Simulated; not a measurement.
# NBa2Hg, HSE06: a self-consistent calculation at fixed positions

Program: an electronic-structure code (development build), plane waves with its own PAW datasets. The cell is a known structure type with other elements put in, at an estimated volume. It was generated, and needn't be a real material.

## Input

Lengths are in Å, energies in eV and positions fractional. Keys for the starting density, mixing and convergence are left out.

```yaml
crystal:
  lattice:
    - [4.283191, 0.0, 0.0]
    - [-2.141596, 3.709354, 0.0]
    - [0.0, -2.472899, 7.267382]
  atoms:
    - { symbol: "N", position: [0.5, 0.0, 0.5] }
    - { symbol: Ba, position: [0.24004, 0.48008, 0.72012] }
    - { symbol: Ba, position: [0.75996, 0.51992, 0.27988] }
    - { symbol: Hg, position: [0.0, 0.0, 0.0] }
kpoints:
  mp_grid: { grid: [3, 3, 2], shift: [0, 0, 0] }
magnetization:
  spin_polarized: false
scf:
  occupations: { method: fermi_dirac, width: 0.0106 }
hamiltonian:
  pseudopotentials: { kind: paw }
  xc: hse06
basis:
  ecutwfc: 420
```

## Result

The hybrid ran on the mesh above. Its free energy and density were then corrected to a 5×5×3 mesh, by adding the change that a PBE run showed between the two meshes.

- Free energy: -26109.3498 eV per cell, -6527.3374 eV per atom (its zero depends on the PAW datasets)
- Valence electrons: 45
- k-points at the start of the run: 8
- Spin: not polarised

Electrons near each atom are the smooth valence density's integral over a sphere (radii in Å: N 1.02, Ba 1.40, Hg 1.40). The spheres may overlap, only waves up to 11 Å⁻¹ are summed, and the values aren't ionic charges.

| Atom | Electrons |
|---|---|
| N 1 | 4.52 |
| Ba 2 | 7.40 |
| Ba 3 | 7.40 |
| Hg 4 | 18.70 |

Long-wave Fourier components of the smooth valence density, as its integral over the cell times exp(-iG·r), in electrons:

| h k l | d, Å | Re | Im |
|---|---|---|---|
| 0 0 1 | 7.267 | 10.4 | 0.00 |
| 0 1 -1 | 3.657 | 10.8 | 0.00 |
| 1 0 0 | 3.657 | 10.7 | 0.00 |
| 1 -1 0 | 3.657 | 10.7 | 0.00 |
| 0 0 2 | 3.634 | 9.97 | 0.00 |
| 0 1 0 | 3.512 | 9.27 | 0.00 |
| 1 -1 1 | 3.512 | 9.22 | 0.00 |
| 1 0 -1 | 3.512 | 9.22 | 0.00 |
| 0 1 -2 | 3.067 | 23.3 | 0.00 |
| 1 0 1 | 3.067 | 23.3 | 0.00 |
| 1 -1 -1 | 3.067 | 23.3 | 0.00 |
| 0 1 1 | 2.825 | 10.5 | 0.00 |
| 1 0 -2 | 2.825 | 10.5 | 0.00 |
| 1 -1 2 | 2.825 | 10.5 | 0.00 |

This state isn't known to be the ground state.
